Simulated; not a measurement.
# YNi5, a composed functional: a self-consistent calculation at fixed positions

Program: an electronic-structure code (development build), plane waves with its own PAW datasets. The cell is strained, with displaced atoms. It was generated, and needn't be a real material.

## Input

Lengths are in Å, energies in eV and positions fractional. Keys for the starting density, mixing and convergence are left out.

```yaml
crystal:
  lattice:
    - [2.447171, 4.252291, -0.047611]
    - [-2.271455, 4.150842, 0.06898]
    - [-0.094475, 0.009997, 3.786123]
  atoms:
    - { symbol: "Y", position: [0.99376, 0.031048, 0.01566], spin: 0.0 }
    - { symbol: Ni, position: [0.51044, 0.476844, 0.510361], spin: -2.0 }
    - { symbol: Ni, position: [0.497896, 0.000931, 0.50743], spin: 2.0 }
    - { symbol: Ni, position: [0.999931, 0.497997, 0.48202], spin: -2.0 }
    - { symbol: Ni, position: [0.326349, 0.334512, 0.997096], spin: 2.0 }
    - { symbol: Ni, position: [0.669365, 0.666068, 0.00735], spin: -2.0 }
kpoints:
  mp_grid: { grid: [4, 5, 5], shift: [0, 0, 0] }
magnetization:
  spin_polarized: true
scf:
  occupations: { method: fermi_dirac, width: 0.0636 }
hamiltonian:
  pseudopotentials: { kind: paw }
  xc:
    exchange: pbe
    correlation: pbe
    exx: { coeff: 0.142, omega: 0.204 }
basis:
  ecutwfc: 420
```

## Result

- Free energy: -33043.7693 eV per cell, -5507.2949 eV per atom (its zero depends on the PAW datasets)
- Energy extrapolated to zero smearing: -33043.7483 eV per cell
- Valence electrons: 101
- k-points at the start of the run: 51
- Spin: collinear
- Total spin moment of the cell: about -2.0 μB

Electrons near each atom are the smooth valence density's integral over a sphere (radii in Å: Y 1.40, Ni 1.38). The spheres may overlap, only waves up to 11 Å⁻¹ are summed, and the values aren't ionic charges. The spin moments are the program's own, from other spheres that don't overlap.

| Atom | Electrons | Spin moment, μB |
|---|---|---|
| Y 1 | 9.02 | 0.07 |
| Ni 2 | 18.10 | -0.54 |
| Ni 3 | 18.17 | -0.58 |
| Ni 4 | 18.15 | -0.52 |
| Ni 5 | 18.16 | -0.43 |
| Ni 6 | 18.15 | -0.44 |

Long-wave Fourier components of the smooth valence density, as its integral over the cell times exp(-iG·r), in electrons:

| h k l | d, Å | Re | Im |
|---|---|---|---|
| 1 1 0 | 4.199 | -24.6 | -0.41 |
| 1 0 0 | 4.185 | -22.9 | 0.91 |
| 0 1 0 | 4.036 | -23.8 | -3.86 |
| 0 0 1 | 3.783 | -8.17 | -1.10 |
| 1 0 -1 | 2.865 | 4.95 | 2.61 |
| 0 1 1 | 2.825 | 5.16 | 2.21 |
| 1 1 1 | 2.820 | 3.31 | -0.25 |
| 1 1 -1 | 2.801 | 5.05 | -3.13 |
| 1 0 1 | 2.751 | 6.12 | -3.89 |
| 0 1 -1 | 2.699 | 3.40 | 0.27 |
| 2 1 0 | 2.453 | 16.1 | 0.06 |
| 1 2 0 | 2.363 | 15.6 | -3.41 |
| 1 -1 0 | 2.356 | 15.2 | -1.35 |
| 2 2 0 | 2.099 | 25.5 | 1.02 |

This state isn't known to be the ground state.
